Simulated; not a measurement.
# Au2Yb2Sb2, r2SCAN +U: a self-consistent calculation at fixed positions

Program: an electronic-structure code (development build), plane waves with its own PAW datasets. The cell is strained, with displaced atoms. It was generated, and needn't be a real material.

## Input

Lengths are in Å, energies in eV and positions fractional. Keys for the starting density, mixing and convergence are left out.

```yaml
crystal:
  lattice:
    - [4.597427, -0.042859, 0.076127]
    - [-2.335831, 4.109657, -0.06039]
    - [0.126877, -0.042966, 7.691667]
  atoms:
    - { symbol: Au, position: [0.370401, 0.660891, 0.026897] }
    - { symbol: Au, position: [0.634011, 0.302024, 0.570636] }
    - { symbol: Yb, position: [0.994615, 0.983734, 0.260901] }
    - { symbol: Yb, position: [0.017091, 0.006391, 0.762397] }
    - { symbol: Sb, position: [0.305514, 0.653766, 0.488108] }
    - { symbol: Sb, position: [0.643957, 0.306193, 0.969502] }
kpoints:
  mp_grid: { grid: [5, 5, 3], shift: [0.0, 0.5, 0.5] }
magnetization:
  spin_polarized: false
scf:
  occupations: { method: fermi_dirac }
hamiltonian:
  pseudopotentials: { kind: paw }
  xc: r2scan
  hubbard:
    projectors: all-electron-ortho-atomic
    sites: [{ species: Yb, l: f, u_eff: 5.71 }]
basis:
  ecutwfc: 500
```

## Result

- Free energy: -66941.5085 eV per cell, -11156.9181 eV per atom (its zero depends on the PAW datasets)
- Energy extrapolated to zero smearing: -66941.5044 eV per cell
- Valence electrons: 116
- k-points at the start of the run: 38
- Spin: not polarised

Electrons near each atom are the smooth valence density's integral over a sphere (radii in Å: Au 1.40, Yb 1.40, Sb 1.40). The spheres may overlap, only waves up to 11 Å⁻¹ are summed, and the values aren't ionic charges.

| Atom | Electrons |
|---|---|
| Au 1 | 17.98 |
| Au 2 | 17.98 |
| Yb 3 | 22.07 |
| Yb 4 | 22.17 |
| Sb 5 | 13.25 |
| Sb 6 | 13.31 |

Eigenvalues of the Hubbard occupation matrices (for one spin):

- Yb 3 4f: 1.00 1.00 1.00 1.00 1.00 1.00 1.00
- Yb 4 4f: 0.99 0.99 1.00 1.00 1.00 1.00 1.00

Long-wave Fourier components of the smooth valence density, as the integral over the cell of the density times exp(-iG·r), in electrons:

| h k l | d, Å | Re | Im |
|---|---|---|---|
| 0 0 1 | 7.688 | 1.42 | 6.17 |
| 0 1 0 | 4.088 | 15.7 | -1.54 |
| 1 -1 0 | 4.037 | 15.2 | -1.55 |
| 1 0 0 | 3.975 | 7.91 | -2.83 |
| 0 0 2 | 3.844 | 5.41 | -4.51 |
| 1 -1 1 | 3.626 | 13.1 | 3.82 |
| 0 1 -1 | 3.625 | -13.2 | 5.64 |
| 0 1 1 | 3.593 | 11.8 | 4.07 |
| 1 0 1 | 3.565 | -9.15 | -4.78 |
| 1 -1 -1 | 3.525 | -5.96 | 9.37 |
| 1 0 -1 | 3.498 | 2.07 | 1.80 |
| 1 -1 2 | 2.833 | -48.5 | 13.7 |
| 0 1 -2 | 2.815 | -43.4 | -6.72 |
| 1 0 2 | 2.796 | -48.0 | 7.53 |

This state isn't known to be the ground state.
